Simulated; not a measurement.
# Sb4Au2F24, r2SCAN: a self-consistent calculation at fixed positions

Program: an electronic-structure code (development build), plane waves with its own PAW datasets. The cell is a crystal's, with a point defect. It was generated, and needn't be a real material.

## Input

Lengths are in Å, energies in eV and positions fractional. Keys for the starting density, mixing and convergence are left out.

```yaml
crystal:
  lattice:
    - [7.925372, -4.89103, -0.116433]
    - [2.215674, 4.885699, -0.158154]
    - [-0.078032, 2.100518, 8.206505]
  atoms:
    - { symbol: Sb, position: [0.24354, 0.733575, 0.510383] }
    - { symbol: Au, position: [0.745506, 0.229691, 0.500796] }
    - { symbol: Sb, position: [0.363887, 0.391434, 0.237077] }
    - { symbol: Sb, position: [0.875533, 0.891715, 0.238872] }
    - { symbol: Au, position: [0.142445, 0.12878, 0.761942] }
    - { symbol: Sb, position: [0.648106, 0.630852, 0.77564] }
    - { symbol: F, position: [0.177706, 0.404496, 0.224634] }
    - { symbol: F, position: [0.671461, 0.913161, 0.215337] }
    - { symbol: F, position: [0.318456, 0.095136, 0.783766] }
    - { symbol: F, position: [0.822786, 0.586757, 0.778817] }
    - { symbol: F, position: [0.380481, 0.627814, 0.35788] }
    - { symbol: F, position: [0.87804, 0.121436, 0.367232] }
    - { symbol: F, position: [0.114479, 0.915874, 0.624048] }
    - { symbol: F, position: [0.614862, 0.394383, 0.622629] }
    - { symbol: F, position: [0.350811, 0.133905, 0.135079] }
    - { symbol: F, position: [0.852046, 0.630923, 0.140305] }
    - { symbol: F, position: [0.158811, 0.392644, 0.859567] }
    - { symbol: F, position: [0.664743, 0.890953, 0.866934] }
    - { symbol: F, position: [0.396328, 0.622786, 0.063592] }
    - { symbol: F, position: [0.882641, 0.154273, 0.065266] }
    - { symbol: F, position: [0.108454, 0.866845, 0.942249] }
    - { symbol: F, position: [0.601656, 0.361302, 0.941478] }
    - { symbol: F, position: [0.357092, 0.129564, 0.417788] }
    - { symbol: F, position: [0.835738, 0.617861, 0.436019] }
    - { symbol: F, position: [0.152025, 0.376235, 0.568411] }
    - { symbol: F, position: [0.65103, 0.861898, 0.57252] }
    - { symbol: F, position: [0.059425, 0.847905, 0.280703] }
    - { symbol: F, position: [0.572478, 0.376761, 0.288271] }
    - { symbol: F, position: [0.428324, 0.641167, 0.71856] }
    - { symbol: F, position: [0.949492, 0.151066, 0.718003] }
kpoints:
  mp_grid: { grid: [2, 4, 3], shift: [0.0, 0.5, 0.5] }
magnetization:
  spin_polarized: false
scf:
  occupations: { method: fermi_dirac }
  lower_state_search: "off"
hamiltonian:
  pseudopotentials: { kind: paw }
  xc: r2scan
total_charge: 2
basis:
  ecutwfc: 500
```

## Result

- Free energy: -71746.9672 eV per cell, -2391.5656 eV per atom (its zero depends on the PAW datasets)
- Energy extrapolated to zero smearing: -71746.8444 eV per cell
- Valence electrons: 264
- k-points at the start of the run: 12
- Spin: not polarised

Electrons near each atom are the smooth valence density's integral over a sphere (radii in Å: Sb 1.40, Au 1.40, F 0.96). The spheres may overlap, only waves up to 11 Å⁻¹ are summed, and the values aren't ionic charges.

| Atom | Electrons |
|---|---|
| Sb 1 | 12.80 |
| Au 2 | 17.55 |
| Sb 3 | 15.72 |
| Sb 4 | 15.26 |
| Au 5 | 20.37 |
| Sb 6 | 15.22 |
| F 7 | 6.88 |
| F 8 | 6.74 |
| F 9 | 6.97 |
| F 10 | 6.92 |
| F 11 | 6.90 |
| F 12 | 6.87 |
| F 13 | 6.92 |
| F 14 | 6.75 |
| F 15 | 6.85 |
| F 16 | 6.85 |
| F 17 | 6.79 |
| F 18 | 6.87 |
| F 19 | 6.82 |
| F 20 | 6.76 |
| F 21 | 6.62 |
| F 22 | 6.72 |
| F 23 | 6.82 |
| F 24 | 6.72 |
| F 25 | 6.82 |
| F 26 | 6.78 |
| F 27 | 6.87 |
| F 28 | 6.75 |
| F 29 | 6.72 |
| F 30 | 6.81 |

Long-wave Fourier components of the smooth valence density, as its integral over the cell times exp(-iG·r), in electrons:

| h k l | d, Å | Re | Im |
|---|---|---|---|
| 1 0 0 | 9.162 | 2.80 | 1.10 |
| 0 0 1 | 8.242 | -25.1 | 2.99 |
| 1 0 -1 | 6.563 | -4.83 | -7.90 |
| 1 0 1 | 5.768 | 2.92 | -0.29 |
| 0 1 0 | 5.239 | 1.15 | -8.07 |
| 0 1 1 | 4.827 | 1.91 | 6.89 |
| 1 -1 0 | 4.758 | 45.1 | 3.27 |
| 1 -1 -1 | 4.601 | 21.9 | -6.10 |
| 2 0 0 | 4.581 | -41.6 | -4.59 |
| 1 1 0 | 4.363 | 23.5 | -0.19 |
| 2 0 -1 | 4.244 | -40.2 | 8.26 |
| 0 0 2 | 4.121 | -37.9 | 0.48 |
| 0 1 -1 | 4.103 | -3.00 | 0.58 |
| 1 1 1 | 4.002 | 40.3 | -5.71 |

This state isn't known to be the ground state.
